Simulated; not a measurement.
# Ce2Si2O8, a composed functional: a self-consistent calculation at fixed positions

Program: an electronic-structure code (development build), plane waves with its own PAW datasets. The cell is disordered. It was generated, and needn't be a real material.

## Input

Lengths are in Å, energies in eV and positions fractional. Keys for the starting density, mixing and convergence are left out.

```yaml
crystal:
  lattice:
    - [5.81785, -1.37652, -0.258982]
    - [-0.044907, 6.314411, 0.940145]
    - [-0.015316, 0.462839, 4.729695]
  atoms:
    - { symbol: Ce, position: [0.343995, 0.41691, 0.335143] }
    - { symbol: Ce, position: [0.286296, 0.863384, 0.560209] }
    - { symbol: Si, position: [0.099424, 0.15982, 0.915003] }
    - { symbol: Si, position: [0.834051, 0.654706, 0.323682] }
    - { symbol: O, position: [0.955895, 0.828224, 0.919879] }
    - { symbol: O, position: [0.914849, 0.363569, 0.092418] }
    - { symbol: O, position: [0.657326, 0.737202, 0.849735] }
    - { symbol: O, position: [0.78449, 0.304746, 0.4465] }
    - { symbol: O, position: [0.49858, 0.849746, 0.073098] }
    - { symbol: O, position: [0.615484, 0.183369, 0.167318] }
    - { symbol: O, position: [0.761061, 0.209564, 0.835453] }
    - { symbol: O, position: [0.785576, 0.984164, 0.155553] }
kpoints:
  mp_grid: { grid: [3, 3, 4], shift: [0.0, 0.5, 0.0] }
magnetization:
  spin_polarized: false
scf:
  occupations: { method: fermi_dirac }
  lower_state_search: "off"
hamiltonian:
  pseudopotentials: { kind: paw }
  xc: { exchange: b88, correlation: lyp }
basis:
  ecutwfc: 420
```

## Result

- Free energy: -18999.0009 eV per cell, -1583.2501 eV per atom (its zero depends on the PAW datasets)
- Energy extrapolated to zero smearing: -18998.6856 eV per cell
- Valence electrons: 80
- k-points at the start of the run: 19
- Spin: not polarised

Electrons near each atom are the smooth valence density's integral over a sphere (radii in Å: Ce 1.40, Si 1.40, O 0.95). The spheres may overlap, only waves up to 11 Å⁻¹ are summed, and the values aren't ionic charges.

| Atom | Electrons |
|---|---|
| Ce 1 | 9.33 |
| Ce 2 | 9.27 |
| Si 3 | 3.25 |
| Si 4 | 3.18 |
| O 5 | 5.55 |
| O 6 | 5.47 |
| O 7 | 5.39 |
| O 8 | 5.43 |
| O 9 | 5.45 |
| O 10 | 5.41 |
| O 11 | 5.42 |
| O 12 | 5.49 |

Long-wave Fourier components of the smooth valence density, as its integral over the cell times exp(-iG·r), in electrons:

| h k l | d, Å | Re | Im |
|---|---|---|---|
| 0 1 0 | 6.025 | 7.09 | -2.03 |
| 1 0 0 | 5.808 | -3.13 | 13.5 |
| 1 -1 0 | 4.769 | -9.86 | 7.00 |
| 0 0 1 | 4.610 | 10.0 | -9.13 |
| 0 1 1 | 4.160 | -2.14 | 7.43 |
| 1 1 0 | 3.768 | 6.61 | 0.08 |
| 1 -1 -1 | 3.692 | -1.69 | 5.80 |
| 1 0 -1 | 3.630 | 2.36 | 9.67 |
| 1 0 1 | 3.592 | 4.11 | 18.5 |
| 0 1 -1 | 3.307 | 16.2 | -0.66 |
| 1 1 1 | 3.139 | 1.14 | 4.40 |
| 1 -1 1 | 3.034 | 6.45 | 10.2 |
| 0 2 0 | 3.012 | -13.7 | 16.3 |
| 1 -2 0 | 2.970 | -4.58 | -12.4 |

This state isn't known to be the ground state.
